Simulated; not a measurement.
# Pt8In16, r2SCAN: a self-consistent calculation at fixed positions

Program: an electronic-structure code (development build), plane waves with its own PAW datasets. The cell is strained, with displaced atoms. It was generated, and needn't be a real material.

## Input

Lengths are in Å, energies in eV and positions fractional. Keys for the starting density, mixing and convergence are left out.

```yaml
crystal:
  lattice:
    - [-6.579597, 3.173227, 3.181087]
    - [3.323836, -3.171406, 6.428428]
    - [6.720975, 6.558178, 0.071032]
  atoms:
    - { symbol: Pt, position: [0.018879, 0.009793, 0.995207] }
    - { symbol: Pt, position: [0.007271, 0.991987, 0.484819] }
    - { symbol: Pt, position: [0.023365, 0.493875, 0.766581] }
    - { symbol: Pt, position: [0.969103, 0.480078, 0.224304] }
    - { symbol: Pt, position: [0.524293, 0.761269, 0.124639] }
    - { symbol: Pt, position: [0.503743, 0.753927, 0.647904] }
    - { symbol: Pt, position: [0.490273, 0.236412, 0.377506] }
    - { symbol: Pt, position: [0.461036, 0.262796, 0.886767] }
    - { symbol: In, position: [0.14791, 0.187004, 0.301288] }
    - { symbol: In, position: [0.151359, 0.197898, 0.75205] }
    - { symbol: In, position: [0.095347, 0.659406, 0.028818] }
    - { symbol: In, position: [0.116784, 0.670382, 0.542002] }
    - { symbol: In, position: [0.620235, 0.992243, 0.444907] }
    - { symbol: In, position: [0.635158, 0.975272, 0.925645] }
    - { symbol: In, position: [0.628996, 0.476439, 0.685686] }
    - { symbol: In, position: [0.645338, 0.471793, 0.167638] }
    - { symbol: In, position: [0.37218, 0.573381, 0.874345] }
    - { symbol: In, position: [0.333239, 0.505643, 0.318328] }
    - { symbol: In, position: [0.425648, 0.078643, 0.077846] }
    - { symbol: In, position: [0.354676, 0.057855, 0.579793] }
    - { symbol: In, position: [0.883369, 0.380735, 0.483718] }
    - { symbol: In, position: [0.943382, 0.260975, 0.994097] }
    - { symbol: In, position: [0.841381, 0.795473, 0.240304] }
    - { symbol: In, position: [0.851896, 0.830813, 0.695631] }
kpoints:
  mp_grid: { grid: [3, 3, 2], shift: [0.0, 0.0, 0.0] }
magnetization:
  spin_polarized: false
scf:
  occupations: { method: cold, width: 0.0941 }
  lower_state_search: "off"
hamiltonian:
  pseudopotentials: { kind: paw }
  xc: r2scan
basis:
  ecutwfc: 500
```

## Result

- Free energy: -190087.9950 eV per cell, -7920.3331 eV per atom (its zero depends on the PAW datasets)
- Energy extrapolated to zero smearing: -190087.9955 eV per cell
- Valence electrons: 352
- k-points at the start of the run: 10
- Spin: not polarised

Electrons near each atom are the smooth valence density's integral over a sphere (radii in Å: Pt 1.40, In 1.40). The spheres may overlap, only waves up to 11 Å⁻¹ are summed, and the values aren't ionic charges.

| Atom | Electrons |
|---|---|
| Pt 1 | 17.24 |
| Pt 2 | 17.13 |
| Pt 3 | 17.15 |
| Pt 4 | 17.21 |
| Pt 5 | 17.22 |
| Pt 6 | 17.07 |
| Pt 7 | 17.28 |
| Pt 8 | 17.34 |
| In 9 | 11.66 |
| In 10 | 11.66 |
| In 11 | 11.48 |
| In 12 | 11.51 |
| In 13 | 11.64 |
| In 14 | 11.49 |
| In 15 | 11.44 |
| In 16 | 11.67 |
| In 17 | 11.59 |
| In 18 | 11.51 |
| In 19 | 11.69 |
| In 20 | 11.57 |
| In 21 | 11.53 |
| In 22 | 11.92 |
| In 23 | 11.67 |
| In 24 | 11.46 |

Long-wave Fourier components of the smooth valence density, as the integral over the cell of the density times exp(-iG·r), in electrons:

| h k l | d, Å | Re | Im |
|---|---|---|---|
| 0 0 1 | 8.924 | 4.61 | -0.28 |
| 0 1 0 | 7.765 | -3.03 | -8.29 |
| 1 0 0 | 7.447 | 2.21 | -4.84 |
| 1 0 -1 | 6.860 | -13.4 | 1.12 |
| 0 1 -1 | 5.952 | 0.46 | -3.86 |
| 1 -1 0 | 5.946 | 9.63 | 2.81 |
| 0 1 1 | 5.768 | -13.2 | 0.93 |
| 1 -1 -1 | 5.554 | 9.36 | 12.5 |
| 1 0 1 | 5.005 | 5.46 | -2.36 |
| 1 1 0 | 4.942 | -29.4 | 1.59 |
| 1 1 -1 | 4.808 | 1.25 | -5.70 |
| 1 -1 1 | 4.505 | -7.54 | 15.8 |
| 1 0 -2 | 4.491 | -11.3 | -3.83 |
| 0 0 2 | 4.462 | 7.20 | -5.07 |

This state isn't known to be the ground state.
